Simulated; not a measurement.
# SrF5Cr, a composed functional: a self-consistent calculation at fixed positions

Program: an electronic-structure code (development build), plane waves with its own PAW datasets. The cell is a crystal's, with a point defect. It was generated, and needn't be a real material.

## Input

Lengths are in Å, energies in eV and positions fractional. Keys for the starting density, mixing and convergence are left out.

```yaml
crystal:
  lattice:
    - [3.695451, 2.107329, 2.41311]
    - [-3.619301, 2.076136, 2.322772]
    - [0.011062, -4.068285, 2.264617]
  atoms:
    - { symbol: Sr, position: [0.492005, 0.487073, 0.536927] }
    - { symbol: F, position: [0.253903, 0.890551, 0.286706] }
    - { symbol: F, position: [0.272925, 0.249414, 0.859769] }
    - { symbol: F, position: [0.751231, 0.09797, 0.781842] }
    - { symbol: F, position: [0.094362, 0.722823, 0.731428] }
    - { symbol: F, position: [0.715701, 0.783611, 0.112728] }
    - { symbol: Cr, position: [0.016525, 0.980613, 0.009932] }
kpoints:
  mp_grid: { grid: [4, 4, 4], shift: [0.5, 0.0, 0.0] }
magnetization:
  spin_polarized: false
scf:
  occupations: { method: cold, width: 0.0289 }
  lower_state_search: "off"
hamiltonian:
  pseudopotentials: { kind: paw }
  xc: { exchange: rpbe, correlation: lyp }
basis:
  ecutwfc: 420
```

## Result

- Free energy: -10995.3610 eV per cell, -1570.7659 eV per atom (its zero depends on the PAW datasets)
- Energy extrapolated to zero smearing: -10995.3591 eV per cell
- Valence electrons: 59
- k-points at the start of the run: 32
- Spin: not polarised

Electrons near each atom are the smooth valence density's integral over a sphere (radii in Å: Sr 1.40, F 0.96, Cr 1.40). The spheres may overlap, only waves up to 11 Å⁻¹ are summed, and the values aren't ionic charges.

| Atom | Electrons |
|---|---|
| Sr 1 | 7.94 |
| F 2 | 6.76 |
| F 3 | 6.75 |
| F 4 | 6.76 |
| F 5 | 6.76 |
| F 6 | 6.75 |
| Cr 7 | 15.31 |

Long-wave Fourier components of the smooth valence density, as its integral over the cell times exp(-iG·r), in electrons:

| h k l | d, Å | Re | Im |
|---|---|---|---|
| 1 0 0 | 4.777 | 7.44 | -5.30 |
| 0 1 0 | 4.658 | 15.0 | 7.40 |
| 0 0 1 | 4.548 | 12.8 | 8.10 |
| 1 -1 0 | 3.656 | 15.6 | -4.87 |
| 1 0 -1 | 3.592 | 13.5 | -0.61 |
| 0 1 -1 | 3.567 | 6.49 | 3.44 |
| 1 1 0 | 3.086 | 11.9 | 6.84 |
| 1 0 1 | 3.060 | 12.0 | 5.89 |
| 0 1 1 | 3.011 | 23.7 | -3.10 |
| 1 -1 1 | 2.864 | 9.71 | -0.37 |
| 1 1 -1 | 2.853 | 10.8 | -0.57 |
| 1 -1 -1 | 2.836 | 14.6 | 3.55 |
| 2 0 0 | 2.389 | -5.49 | -6.01 |
| 1 1 1 | 2.332 | -14.4 | 2.76 |

This state isn't known to be the ground state.
